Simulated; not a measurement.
# Co2Cl4, PBE +U with spin-orbit coupling: a self-consistent calculation at fixed positions

Program: an electronic-structure code (development build), plane waves with its own PAW datasets. The cell is a known structure type with other elements put in, at an estimated volume. It was generated, and needn't be a real material.

## Input

Lengths are in Å, energies in eV and positions fractional. Keys for the starting density, mixing and convergence are left out.

```yaml
crystal:
  lattice:
    - [5.85349326, 0.0, 0.0]
    - [0.0, 5.85349326, 0.0]
    - [0.0, 0.0, 3.84780361]
  atoms:
    - { symbol: Co, position: [0.0, 0.0, 0.0] }
    - { symbol: Co, position: [0.5, 0.5, 0.5] }
    - { symbol: Cl, position: [0.304, 0.304, 0.0] }
    - { symbol: Cl, position: [0.696, 0.696, 0.0] }
    - { symbol: Cl, position: [0.804, 0.196, 0.5] }
    - { symbol: Cl, position: [0.196, 0.804, 0.5] }
kpoints:
  mp_grid: { grid: [3, 3, 5], shift: [0.5, 0.5, 0.0] }
magnetization:
  noncollinear: true
  spin_orbit: true
scf:
  occupations: { method: fermi_dirac, width: 0.014 }
hamiltonian:
  pseudopotentials: { kind: paw_fr }
  xc: pbe
  hubbard:
    projectors: all-electron-ortho-atomic
    sites: [{ species: Co, l: d, u: 4.63, j: 0.83 }]
basis:
  ecutwfc: 420
```

## Result

- Free energy: -14568.4202 eV per cell, -2428.0700 eV per atom (its zero depends on the PAW datasets)
- Energy extrapolated to zero smearing: -14568.4193 eV per cell
- Valence electrons: 62
- k-points at the start of the run: 9
- Spin: spinor wavefunctions, with every site's spin moment under 0.01 μB

Electrons near each atom are the smooth valence density's integral over a sphere (radii in Å: Co 1.39, Cl 1.28). The spheres may overlap, only waves up to 11 Å⁻¹ are summed, and the values aren't ionic charges.

| Atom | Electrons |
|---|---|
| Co 1 | 16.03 |
| Co 2 | 16.03 |
| Cl 3 | 6.17 |
| Cl 4 | 6.17 |
| Cl 5 | 6.17 |
| Cl 6 | 6.17 |

Eigenvalues of the Hubbard occupation matrices (spin and orbital together):

- Co 1 3d: 0.16 0.16 0.67 0.67 0.99 0.99 0.99 0.99 1.00 1.00
- Co 2 3d: 0.16 0.16 0.67 0.67 0.99 0.99 0.99 0.99 1.00 1.00

Long-wave Fourier components of the smooth valence density, as its integral over the cell times exp(-iG·r), in electrons:

| h k l | d, Å | Re | Im |
|---|---|---|---|
| 1 1 0 | 4.139 | 30.3 | 0.00 |
| 1 -1 0 | 4.139 | 30.3 | 0.00 |
| 0 1 1 | 3.215 | 20.7 | 0.00 |
| 0 1 -1 | 3.215 | 20.7 | 0.00 |
| 1 0 1 | 3.215 | 20.7 | 0.00 |
| 1 0 -1 | 3.215 | 20.7 | 0.00 |
| 0 2 0 | 2.927 | 14.3 | 0.00 |
| 2 0 0 | 2.927 | 14.3 | 0.00 |
| 1 1 1 | 2.818 | -11.2 | 0.00 |
| 1 1 -1 | 2.818 | -11.2 | 0.00 |
| 1 -1 1 | 2.818 | 11.2 | 0.00 |
| 1 -1 -1 | 2.818 | 11.2 | 0.00 |
| 1 2 0 | 2.618 | 6.61 | 0.00 |
| 1 -2 0 | 2.618 | -6.61 | 0.00 |

A later search on this cell and these settings reached a state 780 meV per atom lower, so the state above isn't the ground state.
